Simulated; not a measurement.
# TiCs2Cl6, LDA with spin-orbit coupling: a self-consistent calculation at fixed positions

Program: an electronic-structure code (development build), plane waves with its own PAW datasets. The cell is strained, with displaced atoms. It was generated, and needn't be a real material.

## Input

Lengths are in Å, energies in eV and positions fractional. Keys for the starting density, mixing and convergence are left out.

```yaml
crystal:
  lattice:
    - [0.023763, 5.369128, 5.226335]
    - [4.979975, 0.089908, 5.16019]
    - [5.064099, 5.387107, 0.005784]
  atoms:
    - { symbol: Ti, position: [0.040961, 0.994228, 0.011027] }
    - { symbol: Cs, position: [0.291349, 0.243881, 0.266917] }
    - { symbol: Cs, position: [0.777367, 0.750186, 0.751848] }
    - { symbol: Cl, position: [0.782132, 0.24914, 0.221791] }
    - { symbol: Cl, position: [0.212837, 0.738625, 0.248416] }
    - { symbol: Cl, position: [0.23161, 0.736368, 0.742711] }
    - { symbol: Cl, position: [0.821509, 0.19095, 0.762903] }
    - { symbol: Cl, position: [0.220169, 0.211951, 0.786179] }
    - { symbol: Cl, position: [0.776373, 0.785588, 0.230333] }
kpoints:
  mp_grid: { grid: [3, 3, 3], shift: [0.5, 0.0, 0.0] }
magnetization:
  noncollinear: true
  spin_orbit: true
scf:
  occupations: { method: cold, width: 0.1046 }
hamiltonian:
  pseudopotentials: { kind: paw_fr }
  xc: lda
basis:
  ecutwfc: 420
```

## Result

- Free energy: -19748.3578 eV per cell, -2194.2620 eV per atom (its zero depends on the PAW datasets)
- Energy extrapolated to zero smearing: -19748.3578 eV per cell
- Valence electrons: 72
- k-points at the start of the run: 14
- Spin: spinor wavefunctions, with every site's spin moment under 0.01 μB

Electrons near each atom are the smooth valence density's integral over a sphere (radii in Å: Ti 1.40, Cs 1.40, Cl 1.28). The spheres may overlap, only waves up to 11 Å⁻¹ are summed, and the values aren't ionic charges.

| Atom | Electrons |
|---|---|
| Ti 1 | 11.25 |
| Cs 2 | 6.67 |
| Cs 3 | 6.67 |
| Cl 4 | 6.17 |
| Cl 5 | 6.23 |
| Cl 6 | 6.13 |
| Cl 7 | 6.17 |
| Cl 8 | 6.29 |
| Cl 9 | 6.17 |

Long-wave Fourier components of the smooth valence density, as the integral over the cell of the density times exp(-iG·r), in electrons:

| h k l | d, Å | Re | Im |
|---|---|---|---|
| 1 1 1 | 6.016 | 14.6 | -2.80 |
| 0 0 1 | 6.012 | 12.9 | -0.65 |
| 1 0 0 | 5.981 | 17.2 | -2.74 |
| 0 1 0 | 5.881 | 14.3 | 0.87 |
| 1 0 1 | 5.332 | 9.85 | 1.98 |
| 1 1 0 | 5.190 | 9.50 | 1.30 |
| 0 1 1 | 5.009 | 8.71 | -0.09 |
| 2 1 1 | 3.745 | 7.53 | -7.16 |
| 0 1 -1 | 3.693 | 8.81 | -1.76 |
| 1 1 2 | 3.690 | 7.22 | -8.68 |
| 1 0 -1 | 3.626 | 7.86 | -2.61 |
| 1 -1 0 | 3.613 | 8.50 | -0.94 |
| 1 2 1 | 3.583 | 7.76 | -2.66 |
| 2 1 2 | 3.216 | 0.72 | -3.97 |

This state isn't known to be the ground state.
